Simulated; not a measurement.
# Cu4S8Sn2Fe2Se, PBE +U: a self-consistent calculation at fixed positions

Program: an electronic-structure code (development build), plane waves with its own PAW datasets. The cell is a crystal's, with a point defect. It was generated, and needn't be a real material.

## Input

Lengths are in Å, energies in eV and positions fractional. Keys for the starting density, mixing and convergence are left out.

```yaml
crystal:
  lattice:
    - [5.678093, 0.022683, -5.803415]
    - [0.083822, 5.630263, 0.061139]
    - [5.530093, 0.144961, 5.655416]
  atoms:
    - { symbol: Cu, position: [0.21378, 0.475494, 0.745969], spin: 1.0 }
    - { symbol: Cu, position: [0.789414, 0.494542, 0.278591], spin: 1.0 }
    - { symbol: Cu, position: [0.996867, 0.992276, 0.49599], spin: 1.0 }
    - { symbol: Cu, position: [0.45949, 0.981246, 0.000172], spin: 1.0 }
    - { symbol: S, position: [0.50905, 0.302969, 0.759809] }
    - { symbol: S, position: [0.986162, 0.257477, 0.242348] }
    - { symbol: S, position: [0.264174, 0.747683, 0.982936] }
    - { symbol: S, position: [0.747081, 0.740249, 0.478873] }
    - { symbol: S, position: [0.237015, 0.764721, 0.501247] }
    - { symbol: S, position: [0.762804, 0.755266, 0.978165] }
    - { symbol: S, position: [0.017183, 0.235036, 0.732442] }
    - { symbol: S, position: [0.529637, 0.25201, 0.249574] }
    - { symbol: Sn, position: [0.990966, 0.989576, 0.993543] }
    - { symbol: Sn, position: [0.524219, 0.030481, 0.514405] }
    - { symbol: Fe, position: [0.241883, 0.474034, 0.247315], spin: 4.0 }
    - { symbol: Fe, position: [0.719749, 0.482807, 0.71646], spin: 4.0 }
    - { symbol: Se, position: [0.794729, 0.997575, 0.242901] }
kpoints:
  mp_grid: { grid: [3, 3, 3], shift: [0.0, 0.5, 0.0] }
magnetization:
  spin_polarized: true
scf:
  occupations: { method: methfessel_paxton, width: 0.0168 }
hamiltonian:
  pseudopotentials: { kind: paw }
  xc: pbe
  hubbard:
    sites:
      - { species: Cu, l: d, u_eff: 4.56 }
      - { species: Fe, l: d, u_eff: 2.25 }
    projectors: all-electron-ortho-atomic
basis:
  ecutwfc: 420
```

## Result

- Free energy: -60188.4264 eV per cell, -3540.4957 eV per atom (its zero depends on the PAW datasets)
- Energy extrapolated to zero smearing: -60188.4264 eV per cell
- Valence electrons: 200
- k-points at the start of the run: 14
- Spin: collinear
- Total spin moment of the cell: about 7.0 μB

Electrons near each atom are the smooth valence density's integral over a sphere (radii in Å: Cu 1.40, S 1.32, Sn 1.40, Fe 1.40, Se 1.40). The spheres may overlap, only waves up to 11 Å⁻¹ are summed, and the values aren't ionic charges. The spin moments are the program's own, from other spheres that don't overlap.

| Atom | Electrons | Spin moment, μB |
|---|---|---|
| Cu 1 | 18.61 | 0.02 |
| Cu 2 | 18.86 | 0.01 |
| Cu 3 | 18.62 | -0.01 |
| Cu 4 | 18.54 | 0.01 |
| S 5 | 5.53 | 0.04 |
| S 6 | 5.75 | -0.01 |
| S 7 | 5.44 | 0.02 |
| S 8 | 5.58 | -0.02 |
| S 9 | 5.24 | 0.05 |
| S 10 | 5.39 | -0.01 |
| S 11 | 5.47 | 0.02 |
| S 12 | 5.38 | 0.02 |
| Sn 13 | 12.44 | 0.00 |
| Sn 14 | 12.27 | 0.01 |
| Fe 15 | 14.93 | 3.34 |
| Fe 16 | 15.53 | 2.82 |
| Se 17 | 15.45 | -0.07 |

Long-wave Fourier components of the smooth valence density, as its integral over the cell times exp(-iG·r), in electrons:

| h k l | d, Å | Re | Im |
|---|---|---|---|
| 1 0 0 | 8.117 | 11.7 | 13.6 |
| 0 0 1 | 7.904 | -5.91 | -13.0 |
| 1 0 -1 | 5.727 | -33.6 | -2.21 |
| 0 1 0 | 5.627 | 7.59 | -5.05 |
| 1 0 1 | 5.601 | 8.56 | -19.3 |
| 0 1 1 | 4.666 | 7.52 | -8.63 |
| 1 1 0 | 4.638 | -0.80 | 11.6 |
| 1 -1 0 | 4.611 | 1.44 | 9.21 |
| 0 1 -1 | 4.507 | 5.53 | 17.1 |
| 1 -1 -1 | 4.059 | -17.5 | 4.12 |
| 2 0 0 | 4.059 | -14.9 | 6.44 |
| 1 1 1 | 4.031 | -5.92 | -1.83 |
| 1 1 -1 | 3.970 | -18.2 | -2.89 |
| 0 0 2 | 3.952 | -16.8 | -0.15 |

This state isn't known to be the ground state.
